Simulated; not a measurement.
# Ti8Sn4, r2SCAN: a self-consistent calculation at fixed positions

Program: an electronic-structure code (development build), plane waves with its own PAW datasets. The cell is a slab in vacuum. It was generated, and needn't be a real material.

## Input

Lengths are in Å, energies in eV and positions fractional. Keys for the starting density, mixing and convergence are left out.

```yaml
crystal:
  lattice:
    - [5.871765, 0.0, 0.0]
    - [-0.114172, -4.588957, 0.0]
    - [0.0, 0.0, 23.83920052]
  atoms:
    - { symbol: Ti, position: [0.744183, 0.913079, 0.41374189] }
    - { symbol: Ti, position: [0.723837, 0.412757, 0.58366136] }
    - { symbol: Ti, position: [0.250108, 0.419331, 0.35655558] }
    - { symbol: Ti, position: [0.227291, 0.916332, 0.52629419] }
    - { symbol: Sn, position: [0.241474, 0.928024, 0.41568302] }
    - { symbol: Sn, position: [0.235016, 0.402725, 0.58568279] }
    - { symbol: Sn, position: [0.752408, 0.423063, 0.35854427] }
    - { symbol: Sn, position: [0.740662, 0.908666, 0.52649844] }
    - { symbol: Ti, position: [0.985208, 0.425694, 0.46791748] }
    - { symbol: Ti, position: [0.977413, 0.914236, 0.64333762] }
    - { symbol: Ti, position: [0.480592, 0.40008, 0.47204766] }
    - { symbol: Ti, position: [0.486753, 0.912199, 0.64344442] }
kpoints:
  mp_grid: { grid: [3, 4, 1], shift: [0.0, 0.0, 0.0] }
magnetization:
  spin_polarized: false
scf:
  occupations: { method: fermi_dirac }
  lower_state_search: "off"
hamiltonian:
  pseudopotentials: { kind: paw }
  xc: r2scan
efield:
  axis: 3
  dipole_correction: true
  amplitude: 0.043
basis:
  ecutwfc: 500
```

## Result

- Free energy: -44186.6240 eV per cell, -3682.2187 eV per atom (its zero depends on the PAW datasets)
- Energy extrapolated to zero smearing: -44186.3789 eV per cell
- Valence electrons: 152
- k-points at the start of the run: 7
- Spin: not polarised

Electrons near each atom are the smooth valence density's integral over a sphere (radii in Å: Ti 1.40, Sn 1.40). The spheres may overlap, only waves up to 11 Å⁻¹ are summed, and the values aren't ionic charges.

| Atom | Electrons |
|---|---|
| Ti 1 | 10.90 |
| Ti 2 | 10.83 |
| Ti 3 | 10.67 |
| Ti 4 | 10.95 |
| Sn 5 | 12.58 |
| Sn 6 | 12.47 |
| Sn 7 | 12.46 |
| Sn 8 | 12.57 |
| Ti 9 | 10.82 |
| Ti 10 | 10.57 |
| Ti 11 | 10.81 |
| Ti 12 | 10.58 |

Long-wave Fourier components of the smooth valence density, as its integral over the cell times exp(-iG·r), in electrons:

| h k l | d, Å | Re | Im |
|---|---|---|---|
| 0 0 1 | 23.839 | -124 | -1.73 |
| 0 0 2 | 11.920 | 58.6 | 2.36 |
| 0 0 3 | 7.946 | 3.17 | -1.57 |
| 0 0 4 | 5.960 | -30.1 | 0.06 |
| 1 0 0 | 5.870 | 0.58 | 0.65 |
| 1 0 1 | 5.700 | 0.28 | -0.84 |
| 1 0 -1 | 5.700 | -1.34 | 0.63 |
| 1 0 2 | 5.266 | -0.39 | 0.36 |
| 1 0 -2 | 5.266 | 1.16 | -1.97 |
| 0 0 5 | 4.768 | 20.8 | 1.12 |
| 1 0 3 | 4.721 | -0.38 | -0.36 |
| 1 0 -3 | 4.721 | 0.02 | 1.98 |
| 0 1 0 | 4.589 | 0.16 | -0.66 |
| 0 1 1 | 4.506 | -8.58 | 14.7 |

This state isn't known to be the ground state.
